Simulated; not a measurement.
# V2O2, r2SCAN: a self-consistent calculation at fixed positions

Program: an electronic-structure code (development build), plane waves with its own PAW datasets. The cell is a known structure type with other elements put in, then strained and with its atoms displaced. It was generated, and needn't be a real material.

## Input

Lengths are in Å, energies in eV and positions fractional. Keys for the starting density, mixing and convergence are left out.

```yaml
crystal:
  lattice:
    - [1.395148, 2.358584, -0.024489]
    - [-1.408489, 2.366286, -0.025293]
    - [0.001572, -0.056218, 5.466844]
  atoms:
    - { symbol: V, position: [0.974676, 0.009335, 0.003362], spin: 2.0 }
    - { symbol: V, position: [0.975156, 0.026077, 0.503483], spin: 2.0 }
    - { symbol: O, position: [0.358679, 0.304741, 0.24443] }
    - { symbol: O, position: [0.64781, 0.674681, 0.747485] }
kpoints:
  mp_grid: { grid: [7, 7, 4], shift: [0.0, 0.5, 0.0] }
magnetization:
  spin_polarized: true
scf:
  occupations: { method: fermi_dirac, width: 0.089 }
hamiltonian:
  pseudopotentials: { kind: paw }
  xc: r2scan
basis:
  ecutwfc: 500
```

## Result

- Free energy: -6973.6443 eV per cell, -1743.4111 eV per atom (its zero depends on the PAW datasets)
- Energy extrapolated to zero smearing: -6973.6094 eV per cell
- Valence electrons: 38
- k-points at the start of the run: 99
- Spin: collinear
- Total spin moment of the cell: about 0.8 μB

Electrons near each atom are the smooth valence density's integral over a sphere (radii in Å: V 1.40, O 0.95). The spheres may overlap, only waves up to 11 Å⁻¹ are summed, and the values aren't ionic charges. The spin moments are the program's own, from other spheres that don't overlap.

| Atom | Electrons | Spin moment, μB |
|---|---|---|
| V 1 | 12.84 | 0.30 |
| V 2 | 12.79 | 0.27 |
| O 3 | 5.83 | 0.01 |
| O 4 | 5.82 | 0.01 |

Long-wave Fourier components of the smooth valence density, as the integral over the cell of the density times exp(-iG·r), in electrons:

| h k l | d, Å | Re | Im |
|---|---|---|---|
| 0 0 1 | 5.466 | 0.10 | 0.01 |
| 0 0 2 | 2.733 | 7.38 | -1.12 |
| 0 1 0 | 2.417 | 10.9 | -1.75 |
| 1 0 0 | 2.405 | 9.13 | 2.29 |
| 1 1 0 | 2.362 | 10.1 | 0.48 |
| 0 1 -1 | 2.220 | 6.33 | 0.93 |
| 1 0 -1 | 2.210 | 5.32 | -0.25 |
| 0 1 1 | 2.201 | -6.15 | 0.09 |
| 1 0 1 | 2.193 | -5.36 | 0.01 |
| 1 1 -1 | 2.185 | -5.97 | 0.57 |
| 1 1 1 | 2.152 | 5.73 | 1.08 |
| 0 0 3 | 1.822 | -0.16 | 0.00 |
| 0 1 -2 | 1.821 | 12.4 | -0.67 |
| 1 0 -2 | 1.815 | 13.3 | 1.79 |

This state isn't known to be the ground state.
